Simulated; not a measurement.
# K3Ag3Ge2, PBE: a self-consistent calculation at fixed positions

Program: an electronic-structure code (development build), plane waves with its own PAW datasets. The cell is a known structure type with other elements put in, then strained and with its atoms displaced. It was generated, and needn't be a real material.

## Input

Lengths are in Å, energies in eV and positions fractional. Keys for the starting density, mixing and convergence are left out.

```yaml
crystal:
  lattice:
    - [3.121902, 5.093186, 0.004899]
    - [-3.086815, 5.072929, -0.169067]
    - [-2.891823, 1.571611, 6.897751]
  atoms:
    - { symbol: K, position: [0.513761, 0.044927, 0.512187] }
    - { symbol: Ag, position: [0.573394, 0.475445, 0.966367] }
    - { symbol: Ag, position: [0.016105, 0.428991, 0.060671] }
    - { symbol: Ag, position: [0.452098, 0.063345, 0.958805] }
    - { symbol: K, position: [0.058476, 0.828153, 0.293225] }
    - { symbol: K, position: [0.97517, 0.13673, 0.724807] }
    - { symbol: Ge, position: [0.729405, 0.528795, 0.261693] }
    - { symbol: Ge, position: [0.263698, 0.499991, 0.726813] }
kpoints:
  mp_grid: { grid: [4, 4, 3], shift: [0.5, 0.0, 0.5] }
magnetization:
  spin_polarized: false
scf:
  occupations: { method: fermi_dirac }
  lower_state_search: "off"
hamiltonian:
  pseudopotentials: { kind: paw }
  xc: pbe
basis:
  ecutwfc: 420
```

## Result

- Free energy: -35973.9514 eV per cell, -4496.7439 eV per atom (its zero depends on the PAW datasets)
- Energy extrapolated to zero smearing: -35973.8575 eV per cell
- Valence electrons: 112
- k-points at the start of the run: 24
- Spin: not polarised

Electrons near each atom are the smooth valence density's integral over a sphere (radii in Å: K 1.40, Ag 1.40, Ge 1.40). The spheres may overlap, only waves up to 11 Å⁻¹ are summed, and the values aren't ionic charges.

| Atom | Electrons |
|---|---|
| K 1 | 7.83 |
| Ag 2 | 18.18 |
| Ag 3 | 18.16 |
| Ag 4 | 18.16 |
| K 5 | 7.89 |
| K 6 | 7.88 |
| Ge 7 | 12.92 |
| Ge 8 | 13.03 |

Long-wave Fourier components of the smooth valence density, as its integral over the cell times exp(-iG·r), in electrons:

| h k l | d, Å | Re | Im |
|---|---|---|---|
| 0 0 1 | 7.001 | 36.3 | 2.34 |
| 1 0 0 | 5.190 | -10.1 | -0.12 |
| 0 1 1 | 5.037 | -7.42 | -6.48 |
| 1 1 0 | 4.976 | -11.4 | -6.32 |
| 0 1 0 | 4.843 | -25.0 | -14.5 |
| 1 0 -1 | 4.680 | -28.8 | 13.9 |
| 1 1 1 | 4.516 | -26.6 | -5.88 |
| 1 0 1 | 3.796 | 8.72 | -9.71 |
| 1 1 -1 | 3.712 | 5.77 | -16.2 |
| 0 1 2 | 3.604 | 4.24 | -4.37 |
| 0 0 2 | 3.500 | 9.63 | 1.80 |
| 0 1 -1 | 3.397 | -27.2 | -18.3 |
| 1 0 -2 | 3.244 | -20.4 | 20.6 |
| 1 1 2 | 3.187 | -21.6 | 5.22 |

This state isn't known to be the ground state.
